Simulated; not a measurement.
# BaCd2Ga2, HSE06: a self-consistent calculation at fixed positions

Program: an electronic-structure code (development build), plane waves with its own PAW datasets. The cell is a known structure type with other elements put in, then strained and with its atoms displaced. It was generated, and needn't be a real material.

## Input

Lengths are in Å, energies in eV and positions fractional. Keys for the starting density, mixing and convergence are left out.

```yaml
crystal:
  lattice:
    - [-0.080764, 4.7983, -0.018437]
    - [4.80459, -0.080764, -0.020804]
    - [2.386458, 2.38052, -5.642616]
  atoms:
    - { symbol: Ba, position: [0.921472, 0.949249, 0.000807] }
    - { symbol: Cd, position: [0.707807, 0.206575, 0.488213] }
    - { symbol: Cd, position: [0.24635, 0.698473, 0.567367] }
    - { symbol: Ga, position: [0.31273, 0.357754, 0.261401] }
    - { symbol: Ga, position: [0.59399, 0.604289, 0.756919] }
kpoints:
  mp_grid: { grid: [3, 3, 2], shift: [0, 0, 0] }
magnetization:
  spin_polarized: false
scf:
  occupations: { method: fermi_dirac }
hamiltonian:
  pseudopotentials: { kind: paw }
  xc: hse06
basis:
  ecutwfc: 420
```

## Result

The hybrid ran on the mesh above. Its free energy and density were then corrected to a 4×4×3 mesh, by adding the change that a PBE run showed between the two meshes.

- Free energy: -30038.6299 eV per cell, -6007.7260 eV per atom (its zero depends on the PAW datasets)
- Valence electrons: 76
- k-points at the start of the run: 10
- Spin: not polarised

Electrons near each atom are the smooth valence density's integral over a sphere (radii in Å: Ba 1.40, Cd 1.40, Ga 1.40). The spheres may overlap, only waves up to 11 Å⁻¹ are summed, and the values aren't ionic charges.

| Atom | Electrons |
|---|---|
| Ba 1 | 7.37 |
| Cd 2 | 18.82 |
| Cd 3 | 18.85 |
| Ga 4 | 11.88 |
| Ga 5 | 12.06 |

Long-wave Fourier components of the smooth valence density, as its integral over the cell times exp(-iG·r), in electrons:

| h k l | d, Å | Re | Im |
|---|---|---|---|
| 0 0 1 | 5.623 | -26.9 | 5.92 |
| 0 1 1 | 4.431 | -16.6 | -0.03 |
| 1 0 1 | 4.424 | 0.89 | -1.51 |
| 0 1 0 | 4.402 | -10.7 | -0.28 |
| 1 0 0 | 4.399 | -11.9 | -1.77 |
| 1 -1 0 | 3.452 | -5.42 | 8.56 |
| 1 1 1 | 3.338 | -5.40 | 2.38 |
| 0 1 2 | 2.968 | 28.6 | 0.41 |
| 1 0 2 | 2.965 | -0.58 | 6.82 |
| 1 -1 -1 | 2.943 | 27.5 | 0.58 |
| 0 1 -1 | 2.942 | 22.0 | 6.57 |
| 1 0 -1 | 2.942 | 12.8 | 5.34 |
| 1 -1 1 | 2.941 | 28.1 | -7.16 |
| 1 1 2 | 2.885 | 24.8 | 4.56 |

This state isn't known to be the ground state.
